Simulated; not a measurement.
# In6Nd2, PBE +U: a self-consistent calculation at fixed positions

Program: an electronic-structure code (development build), plane waves with its own PAW datasets. The cell is a known structure type with other elements put in, at an estimated volume. It was generated, and needn't be a real material.

## Input

Lengths are in Å, energies in eV and positions fractional. Keys for the starting density, mixing and convergence are left out.

```yaml
crystal:
  lattice:
    - [4.68275708, 0.0, 0.0]
    - [0.0, 9.36551415, 0.0]
    - [0.0, 0.0, 4.68275708]
  atoms:
    - { symbol: In, position: [0.0, 0.25, 0.5], spin: 0.0 }
    - { symbol: In, position: [0.0, 0.75, 0.5], spin: 0.0 }
    - { symbol: In, position: [0.5, 0.0, 0.5], spin: 0.0 }
    - { symbol: In, position: [0.5, 0.5, 0.5], spin: 0.0 }
    - { symbol: In, position: [0.5, 0.25, 0.0], spin: 0.0 }
    - { symbol: In, position: [0.5, 0.75, 0.0], spin: 0.0 }
    - { symbol: Nd, position: [0.0, 0.0, 0.0], spin: 3.0 }
    - { symbol: Nd, position: [0.0, 0.5, 0.0], spin: -3.0 }
kpoints:
  mp_grid: { grid: [4, 2, 4], shift: [0.5, 0.0, 0.5] }
magnetization:
  spin_polarized: true
scf:
  occupations: { method: fermi_dirac, width: 0.0115 }
hamiltonian:
  pseudopotentials: { kind: paw }
  xc: pbe
  hubbard:
    projectors: all-electron-ortho-atomic
    sites: [{ species: Nd, l: f, u_eff: 4.37 }]
basis:
  ecutwfc: 420
```

## Result

- Free energy: -48251.4468 eV per cell, -6031.4309 eV per atom (its zero depends on the PAW datasets)
- Energy extrapolated to zero smearing: -48251.4455 eV per cell
- Valence electrons: 106
- k-points at the start of the run: 16 (the crystal's symmetry wasn't imposed)
- Spin: collinear
- Total spin moment of the cell: about 0.0 μB

Electrons near each atom are the smooth valence density's integral over a sphere (radii in Å: In 1.40, Nd 1.40). The spheres may overlap, only waves up to 11 Å⁻¹ are summed, and the values aren't ionic charges. The spin moments are the program's own, from other spheres that don't overlap.

| Atom | Electrons | Spin moment, μB |
|---|---|---|
| In 1 | 11.47 | 0.00 |
| In 2 | 11.47 | 0.00 |
| In 3 | 11.46 | 0.00 |
| In 4 | 11.46 | 0.00 |
| In 5 | 11.47 | 0.00 |
| In 6 | 11.47 | 0.00 |
| Nd 7 | 11.52 | 3.09 |
| Nd 8 | 11.52 | -3.09 |

Long-wave Fourier components of the smooth valence density, as its integral over the cell times exp(-iG·r), in electrons:

| h k l | d, Å | Re | Im |
|---|---|---|---|
| 0 0 1 | 4.683 | -0.52 | 0.00 |
| 1 0 0 | 4.683 | -0.52 | 0.00 |
| 0 2 0 | 4.683 | -0.54 | 0.00 |
| 1 0 1 | 3.311 | -1.98 | 0.00 |
| 1 0 -1 | 3.311 | -1.95 | 0.00 |
| 0 2 1 | 3.311 | -1.96 | 0.00 |
| 0 2 -1 | 3.311 | -1.96 | 0.00 |
| 1 2 0 | 3.311 | -1.96 | 0.00 |
| 1 -2 0 | 3.311 | -1.96 | 0.00 |
| 1 2 1 | 2.704 | 52.1 | 0.00 |
| 1 2 -1 | 2.704 | 52.1 | 0.00 |
| 1 -2 1 | 2.704 | 52.1 | 0.00 |
| 1 -2 -1 | 2.704 | 52.1 | 0.00 |
| 0 0 2 | 2.341 | 43.7 | 0.00 |

This state isn't known to be the ground state. An open f shell has many self-consistent states, and a run often ends in a higher one.
